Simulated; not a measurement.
# Ni2BaP2, PBE: a self-consistent calculation at fixed positions

Program: an electronic-structure code (development build), plane waves with its own PAW datasets. The cell is a known structure type with other elements put in, then strained and with its atoms displaced. It was generated, and needn't be a real material.

## Input

Lengths are in Å, energies in eV and positions fractional. Keys for the starting density, mixing and convergence are left out.

```yaml
crystal:
  lattice:
    - [-0.115351, 3.7032, 0.025127]
    - [3.714197, -0.115351, -0.117969]
    - [1.99054, 1.753218, -5.932051]
  atoms:
    - { symbol: Ni, position: [0.755659, 0.252313, 0.502586] }
    - { symbol: Ni, position: [0.239324, 0.730128, 0.508476] }
    - { symbol: Ba, position: [0.015783, 0.988842, 0.998321] }
    - { symbol: P, position: [0.34188, 0.338392, 0.309513] }
    - { symbol: P, position: [0.665616, 0.648267, 0.682547] }
kpoints:
  mp_grid: { grid: [5, 5, 3], shift: [0.5, 0.5, 0.0] }
magnetization:
  spin_polarized: false
scf:
  occupations: { method: fermi_dirac }
  lower_state_search: "off"
hamiltonian:
  pseudopotentials: { kind: paw }
  xc: pbe
basis:
  ecutwfc: 420
```

## Result

- Free energy: -19143.7004 eV per cell, -3828.7401 eV per atom (its zero depends on the PAW datasets)
- Energy extrapolated to zero smearing: -19143.6508 eV per cell
- Valence electrons: 56
- k-points at the start of the run: 38
- Spin: not polarised

Electrons near each atom are the smooth valence density's integral over a sphere (radii in Å: Ni 1.38, Ba 1.40, P 1.39). The spheres may overlap, only waves up to 11 Å⁻¹ are summed, and the values aren't ionic charges.

| Atom | Electrons |
|---|---|
| Ni 1 | 18.54 |
| Ni 2 | 18.55 |
| Ba 3 | 7.47 |
| P 4 | 5.14 |
| P 5 | 5.39 |

Long-wave Fourier components of the smooth valence density, as its integral over the cell times exp(-iG·r), in electrons:

| h k l | d, Å | Re | Im |
|---|---|---|---|
| 0 0 1 | 5.876 | -28.9 | 1.16 |
| 0 1 1 | 3.598 | 3.36 | 0.22 |
| 1 0 0 | 3.538 | 3.39 | -0.36 |
| 1 0 1 | 3.516 | 0.64 | -0.39 |
| 0 1 0 | 3.469 | -0.36 | 0.09 |
| 0 0 2 | 2.938 | 27.6 | -1.94 |
| 0 1 2 | 2.781 | 4.97 | 0.55 |
| 1 0 -1 | 2.704 | 3.60 | -0.53 |
| 1 -1 0 | 2.701 | -20.2 | 0.36 |
| 1 0 2 | 2.675 | 5.60 | -0.15 |
| 0 1 -1 | 2.610 | 7.10 | 0.39 |
| 1 1 1 | 2.540 | -20.0 | -0.84 |
| 1 -1 -1 | 2.506 | 26.0 | -0.43 |
| 1 -1 1 | 2.405 | 25.3 | -2.06 |

This state isn't known to be the ground state.
